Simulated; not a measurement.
# B2Ni2O8, a composed functional: a self-consistent calculation at fixed positions

Program: an electronic-structure code (development build), plane waves with its own PAW datasets. The cell is a known structure type with other elements put in, at an estimated volume. It was generated, and needn't be a real material.

## Input

Lengths are in Å, energies in eV and positions fractional. Keys for the starting density, mixing and convergence are left out.

```yaml
crystal:
  lattice:
    - [-2.99320186, 2.99320186, 2.71055447]
    - [2.99320186, -2.99320186, 2.71055447]
    - [2.99320186, 2.99320186, -2.71055447]
  atoms:
    - { symbol: B, position: [0.375, 0.625, 0.75] }
    - { symbol: B, position: [0.625, 0.375, 0.25] }
    - { symbol: Ni, position: [0.875, 0.125, 0.75] }
    - { symbol: Ni, position: [0.125, 0.875, 0.25] }
    - { symbol: O, position: [0.2618, 0.1961, 0.0657] }
    - { symbol: O, position: [0.1961, 0.6304, 0.9343] }
    - { symbol: O, position: [0.6304, 0.1961, 0.4343] }
    - { symbol: O, position: [0.1961, 0.2618, 0.5657] }
    - { symbol: O, position: [0.7382, 0.8039, 0.9343] }
    - { symbol: O, position: [0.8039, 0.7382, 0.4343] }
    - { symbol: O, position: [0.3696, 0.8039, 0.5657] }
    - { symbol: O, position: [0.8039, 0.3696, 0.0657] }
kpoints:
  mp_grid: { grid: [5, 5, 4], shift: [0.5, 0.5, 0.5] }
magnetization:
  spin_polarized: false
scf:
  occupations: { method: fermi_dirac }
  lower_state_search: "off"
hamiltonian:
  pseudopotentials: { kind: paw }
  xc:
    exchange: { pbe: { weight: 1.0, kappa: 0.828, mu: 0.1809 } }
    correlation: pbesol
basis:
  ecutwfc: 420
```

## Result

- Free energy: -16483.9897 eV per cell, -1373.6658 eV per atom (its zero depends on the PAW datasets)
- Energy extrapolated to zero smearing: -16483.7877 eV per cell
- Valence electrons: 90
- k-points at the start of the run: 30
- Spin: not polarised

Electrons near each atom are the smooth valence density's integral over a sphere (radii in Å: B 1.15, Ni 1.38, O 0.95). The spheres may overlap, only waves up to 11 Å⁻¹ are summed, and the values aren't ionic charges.

| Atom | Electrons |
|---|---|
| B 1 | 5.05 |
| B 2 | 5.05 |
| Ni 3 | 18.38 |
| Ni 4 | 18.38 |
| O 5 | 5.69 |
| O 6 | 5.69 |
| O 7 | 5.69 |
| O 8 | 5.69 |
| O 9 | 5.69 |
| O 10 | 5.69 |
| O 11 | 5.69 |
| O 12 | 5.69 |

Long-wave Fourier components of the smooth valence density, as its integral over the cell times exp(-iG·r), in electrons:

| h k l | d, Å | Re | Im |
|---|---|---|---|
| 0 1 0 | 4.018 | 17.8 | 0.00 |
| 0 1 -1 | 4.018 | -17.8 | 0.00 |
| 1 0 0 | 4.018 | 17.8 | 0.00 |
| 1 0 -1 | 4.018 | 17.8 | 0.00 |
| 1 -1 1 | 2.993 | -34.4 | 0.00 |
| 1 -1 -1 | 2.993 | 34.4 | 0.00 |
| 0 1 1 | 2.400 | 6.70 | 0.00 |
| 0 1 -2 | 2.400 | -6.70 | 0.00 |
| 1 0 1 | 2.400 | -6.70 | 0.00 |
| 1 0 -2 | 2.400 | -6.70 | 0.00 |
| 1 -2 0 | 2.400 | -6.70 | 0.00 |
| 1 -2 1 | 2.400 | -6.70 | 0.00 |
| 2 -1 0 | 2.400 | -6.70 | 0.00 |
| 2 -1 -1 | 2.400 | 6.70 | 0.00 |

This state isn't known to be the ground state.
